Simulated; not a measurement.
# Na2Pr2As2S8, r2SCAN: a self-consistent calculation at fixed positions

Program: an electronic-structure code (development build), plane waves with its own PAW datasets. The cell is a known structure type with other elements put in, at an estimated volume. It was generated, and needn't be a real material.

## Input

Lengths are in Å, energies in eV and positions fractional. Keys for the starting density, mixing and convergence are left out.

```yaml
crystal:
  lattice:
    - [-10.077768, 0.0, 0.0]
    - [0.0, -5.020489, 3.408661]
    - [0.0, 5.020489, 3.408661]
  atoms:
    - { symbol: Na, position: [0.75, 0.7772, 0.4094] }
    - { symbol: Na, position: [0.25, 0.4094, 0.7772] }
    - { symbol: Pr, position: [0.5, 0.03778, 0.03778] }
    - { symbol: Pr, position: [0.0, 0.03778, 0.03778] }
    - { symbol: As, position: [0.25, 0.78297, 0.34903] }
    - { symbol: As, position: [0.75, 0.34903, 0.78297] }
    - { symbol: S, position: [0.4285, 0.5986, 0.1728] }
    - { symbol: S, position: [0.5715, 0.1728, 0.5986] }
    - { symbol: S, position: [0.0715, 0.5986, 0.1728] }
    - { symbol: S, position: [0.9285, 0.1728, 0.5986] }
    - { symbol: S, position: [0.25, 0.8603, 0.7297] }
    - { symbol: S, position: [0.75, 0.7297, 0.8603] }
    - { symbol: S, position: [0.75, 0.3113, 0.1275] }
    - { symbol: S, position: [0.25, 0.1275, 0.3113] }
kpoints:
  mp_grid: { grid: [2, 3, 3], shift: [0.0, 0.5, 0.5] }
magnetization:
  spin_polarized: false
scf:
  occupations: { method: methfessel_paxton, width: 0.0212 }
  lower_state_search: standard
hamiltonian:
  pseudopotentials: { kind: paw }
  xc: r2scan
basis:
  ecutwfc: 500
```

## Result

- Free energy: -33862.0340 eV per cell, -2418.7167 eV per atom (its zero depends on the PAW datasets)
- Valence electrons: 122
- Spin: not polarised

Electrons near each atom are the smooth valence density's integral over a sphere (radii in Å: Na 1.40, Pr 1.40, As 1.40, S 1.32). The spheres may overlap, only waves up to 11 Å⁻¹ are summed, and the values aren't ionic charges.

| Atom | Electrons |
|---|---|
| Na 1 | 8.26 |
| Na 2 | 8.26 |
| Pr 3 | 10.28 |
| Pr 4 | 10.28 |
| As 5 | 14.63 |
| As 6 | 14.63 |
| S 7 | 5.38 |
| S 8 | 5.38 |
| S 9 | 5.38 |
| S 10 | 5.38 |
| S 11 | 5.42 |
| S 12 | 5.42 |
| S 13 | 5.46 |
| S 14 | 5.46 |

Long-wave Fourier components of the smooth valence density, as its integral over the cell times exp(-iG·r), in electrons:

| h k l | d, Å | Re | Im |
|---|---|---|---|
| 0 0 1 | 5.640 | 9.28 | -1.19 |
| 0 1 0 | 5.640 | 9.28 | -1.19 |
| 2 0 0 | 5.039 | -29.3 | 0.00 |
| 0 1 -1 | 5.021 | -21.7 | 0.00 |
| 1 0 1 | 4.922 | -16.2 | 5.19 |
| 1 0 -1 | 4.922 | 16.2 | 5.19 |
| 1 1 0 | 4.922 | 16.2 | -5.19 |
| 1 -1 0 | 4.922 | -16.2 | -5.19 |
| 1 1 -1 | 4.494 | -0.22 | 0.00 |
| 1 -1 1 | 4.494 | 0.22 | 0.00 |
| 2 0 1 | 3.758 | 18.5 | -10.3 |
| 2 0 -1 | 3.758 | 18.5 | 10.3 |
| 2 1 0 | 3.758 | 18.5 | -10.3 |
| 2 -1 0 | 3.758 | 18.5 | 10.3 |

This state isn't known to be the ground state.
